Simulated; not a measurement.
# Bi4Au2, r2SCAN: a self-consistent calculation at fixed positions

Program: an electronic-structure code (development build), plane waves with its own PAW datasets. The cell is a known structure type with other elements put in, then strained and with its atoms displaced. It was generated, and needn't be a real material.

## Input

Lengths are in Å, energies in eV and positions fractional. Keys for the starting density, mixing and convergence are left out.

```yaml
crystal:
  lattice:
    - [0.01394, 4.3514, -0.000467]
    - [6.530527, -2.154807, 0.015551]
    - [1.252998, 0.004654, -5.631575]
  atoms:
    - { symbol: Bi, position: [0.161082, 0.307749, 0.672206] }
    - { symbol: Bi, position: [0.85927, 0.697879, 0.330918] }
    - { symbol: Bi, position: [0.583712, 0.146937, 0.216597] }
    - { symbol: Bi, position: [0.438997, 0.851641, 0.796044] }
    - { symbol: Au, position: [0.208671, 0.44852, 0.172569] }
    - { symbol: Au, position: [0.762374, 0.550651, 0.808512] }
kpoints:
  mp_grid: { grid: [4, 3, 3], shift: [0.0, 0.5, 0.5] }
magnetization:
  spin_polarized: false
scf:
  occupations: { method: fermi_dirac }
  lower_state_search: "off"
hamiltonian:
  pseudopotentials: { kind: paw }
  xc: r2scan
basis:
  ecutwfc: 500
```

## Result

- Free energy: -75970.5596 eV per cell, -12661.7599 eV per atom (its zero depends on the PAW datasets)
- Energy extrapolated to zero smearing: -75970.5006 eV per cell
- Valence electrons: 98
- k-points at the start of the run: 19
- Spin: not polarised

Electrons near each atom are the smooth valence density's integral over a sphere (radii in Å: Bi 1.40, Au 1.40). The spheres may overlap, only waves up to 11 Å⁻¹ are summed, and the values aren't ionic charges.

| Atom | Electrons |
|---|---|
| Bi 1 | 12.79 |
| Bi 2 | 12.79 |
| Bi 3 | 12.79 |
| Bi 4 | 12.79 |
| Au 5 | 17.94 |
| Au 6 | 17.97 |

Long-wave Fourier components of the smooth valence density, as its integral over the cell times exp(-iG·r), in electrons:

| h k l | d, Å | Re | Im |
|---|---|---|---|
| 0 1 0 | 6.385 | -25.5 | 0.13 |
| 0 0 1 | 5.635 | 7.95 | 0.68 |
| 0 1 1 | 4.763 | -12.9 | -1.42 |
| 1 0 0 | 4.127 | -1.65 | 0.99 |
| 1 -1 0 | 4.111 | -2.26 | 1.24 |
| 0 1 -1 | 3.836 | 2.19 | 1.07 |
| 1 0 1 | 3.446 | -10.0 | -4.23 |
| 1 -1 -1 | 3.436 | -9.81 | -1.07 |
| 1 0 -1 | 3.224 | -3.63 | 2.01 |
| 1 -1 1 | 3.217 | -4.18 | 5.77 |
| 0 2 0 | 3.192 | 2.15 | 0.52 |
| 0 2 1 | 3.075 | 1.67 | 1.99 |
| 1 1 0 | 3.052 | -29.5 | 0.40 |
| 1 -2 0 | 3.033 | -28.9 | -0.28 |

This state isn't known to be the ground state.
